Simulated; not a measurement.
# Br4Mg8, PBEsol: a self-consistent calculation at fixed positions

Program: an electronic-structure code (development build), plane waves with its own PAW datasets. The cell is a known structure type with other elements put in, at an estimated volume. It was generated, and needn't be a real material.

## Input

Lengths are in Å, energies in eV and positions fractional. Keys for the starting density, mixing and convergence are left out.

```yaml
crystal:
  lattice:
    - [3.191777, 5.528315, 0.0]
    - [-3.191777, 5.528315, 0.0]
    - [0.0, 0.0, 10.355625]
  atoms:
    - { symbol: Br, position: [0.3333, 0.3334, 0.0619] }
    - { symbol: Br, position: [0.6666, 0.6667, 0.5619] }
    - { symbol: Br, position: [0.3333, 0.3334, 0.4381] }
    - { symbol: Br, position: [0.6667, 0.6667, 0.9381] }
    - { symbol: Mg, position: [0.0, 0.0, 0.0] }
    - { symbol: Mg, position: [0.0, 0.0, 0.5] }
    - { symbol: Mg, position: [0.83129, 0.83129, 0.25] }
    - { symbol: Mg, position: [0.16871, 0.66258, 0.75] }
    - { symbol: Mg, position: [0.33742, 0.83129, 0.25] }
    - { symbol: Mg, position: [0.16871, 0.16871, 0.75] }
    - { symbol: Mg, position: [0.83129, 0.33742, 0.25] }
    - { symbol: Mg, position: [0.66258, 0.16871, 0.75] }
kpoints:
  mp_grid: { grid: [3, 3, 2], shift: [0.0, 0.0, 0.0] }
magnetization:
  spin_polarized: false
scf:
  occupations: { method: gaussian, width: 0.02 }
  lower_state_search: "off"
hamiltonian:
  pseudopotentials: { kind: paw }
  xc: pbesol
basis:
  ecutwfc: 420
```

## Result

- Free energy: -26243.7620 eV per cell, -2186.9802 eV per atom (its zero depends on the PAW datasets)
- Energy extrapolated to zero smearing: -26243.7608 eV per cell
- Valence electrons: 108
- k-points at the start of the run: 8
- Spin: not polarised

Electrons near each atom are the smooth valence density's integral over a sphere (radii in Å: Br 1.40, Mg 1.40). The spheres may overlap, only waves up to 11 Å⁻¹ are summed, and the values aren't ionic charges.

| Atom | Electrons |
|---|---|
| Br 1 | 5.95 |
| Br 2 | 5.95 |
| Br 3 | 5.95 |
| Br 4 | 5.95 |
| Mg 5 | 8.77 |
| Mg 6 | 8.77 |
| Mg 7 | 8.69 |
| Mg 8 | 8.69 |
| Mg 9 | 8.69 |
| Mg 10 | 8.69 |
| Mg 11 | 8.69 |
| Mg 12 | 8.69 |

Long-wave Fourier components of the smooth valence density, as its integral over the cell times exp(-iG·r), in electrons:

| h k l | d, Å | Re | Im |
|---|---|---|---|
| 0 1 0 | 5.528 | 14.3 | 0.00 |
| 1 0 0 | 5.528 | 14.3 | 0.00 |
| 1 1 0 | 5.528 | 14.3 | 0.00 |
| 0 0 2 | 5.178 | -18.9 | 0.00 |
| 0 1 1 | 4.877 | 8.25 | 0.00 |
| 0 1 -1 | 4.877 | -8.25 | 0.00 |
| 1 0 1 | 4.877 | 8.25 | 0.00 |
| 1 0 -1 | 4.877 | -8.24 | 0.00 |
| 1 1 1 | 4.877 | -8.25 | 0.00 |
| 1 1 -1 | 4.877 | 8.24 | 0.00 |
| 0 1 2 | 3.779 | 2.54 | 0.00 |
| 0 1 -2 | 3.779 | 2.54 | 0.00 |
| 1 0 2 | 3.779 | 2.54 | 0.00 |
| 1 0 -2 | 3.779 | 2.54 | 0.00 |

This state isn't known to be the ground state.
